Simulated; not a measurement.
# V2N6Ca6, a composed functional: a self-consistent calculation at fixed positions

Program: an electronic-structure code (development build), plane waves with its own PAW datasets. The cell is strained, with displaced atoms. It was generated, and needn't be a real material.

## Input

Lengths are in Å, energies in eV and positions fractional. Keys for the starting density, mixing and convergence are left out.

```yaml
crystal:
  lattice:
    - [4.269254, 5.167846, -0.025989]
    - [4.256216, -5.157115, 0.091727]
    - [-0.038963, 0.057429, -4.99451]
  atoms:
    - { symbol: V, position: [0.303541, 0.700981, 0.749406] }
    - { symbol: V, position: [0.691981, 0.304022, 0.244273] }
    - { symbol: "N", position: [0.126821, 0.87677, 0.756815] }
    - { symbol: "N", position: [0.873063, 0.121374, 0.252071] }
    - { symbol: "N", position: [0.184834, 0.438075, 0.743749] }
    - { symbol: "N", position: [0.811919, 0.570876, 0.249399] }
    - { symbol: "N", position: [0.431924, 0.183265, 0.241731] }
    - { symbol: "N", position: [0.570297, 0.815734, 0.750056] }
    - { symbol: Ca, position: [0.104748, 0.896448, 0.250744] }
    - { symbol: Ca, position: [0.887579, 0.108434, 0.750325] }
    - { symbol: Ca, position: [0.599439, 0.828002, 0.244968] }
    - { symbol: Ca, position: [0.404257, 0.172526, 0.743197] }
    - { symbol: Ca, position: [0.828628, 0.597892, 0.751193] }
    - { symbol: Ca, position: [0.168245, 0.39824, 0.248589] }
kpoints:
  mp_grid: { grid: [3, 3, 4], shift: [0.5, 0.0, 0.0] }
magnetization:
  spin_polarized: false
scf:
  occupations: { method: fermi_dirac }
  lower_state_search: "off"
hamiltonian:
  pseudopotentials: { kind: paw }
  xc: { exchange: r2scan, correlation: pbesol }
basis:
  ecutwfc: 500
```

## Result

- Free energy: -19125.7746 eV per cell, -1366.1268 eV per atom (its zero depends on the PAW datasets)
- Energy extrapolated to zero smearing: -19125.7736 eV per cell
- Valence electrons: 116
- k-points at the start of the run: 19
- Spin: not polarised

Electrons near each atom are the smooth valence density's integral over a sphere (radii in Å: V 1.40, N 1.02, Ca 1.40). The spheres may overlap, only waves up to 11 Å⁻¹ are summed, and the values aren't ionic charges.

| Atom | Electrons |
|---|---|
| V 1 | 13.51 |
| V 2 | 13.41 |
| N 3 | 4.97 |
| N 4 | 4.95 |
| N 5 | 4.92 |
| N 6 | 4.91 |
| N 7 | 4.94 |
| N 8 | 4.92 |
| Ca 9 | 8.58 |
| Ca 10 | 8.56 |
| Ca 11 | 8.58 |
| Ca 12 | 8.56 |
| Ca 13 | 8.56 |
| Ca 14 | 8.55 |

Long-wave Fourier components of the smooth valence density, as its integral over the cell times exp(-iG·r), in electrons:

| h k l | d, Å | Re | Im |
|---|---|---|---|
| 1 0 0 | 6.582 | 1.24 | 0.56 |
| 0 1 0 | 6.564 | 2.20 | 0.06 |
| 1 -1 0 | 5.161 | -9.38 | -0.37 |
| 0 0 1 | 4.993 | 0.59 | -0.01 |
| 1 1 0 | 4.262 | 4.64 | 0.16 |
| 0 1 -1 | 4.026 | 16.4 | 0.20 |
| 1 0 1 | 3.983 | 15.7 | 0.52 |
| 1 0 -1 | 3.973 | -16.1 | 0.66 |
| 0 1 1 | 3.924 | -16.0 | -0.04 |
| 1 -1 1 | 3.631 | -6.78 | -1.61 |
| 1 -1 -1 | 3.548 | 6.22 | 0.94 |
| 2 0 0 | 3.291 | -14.1 | -0.68 |
| 0 2 0 | 3.282 | -14.0 | 0.16 |
| 1 1 -1 | 3.267 | 0.32 | -0.43 |

This state isn't known to be the ground state.
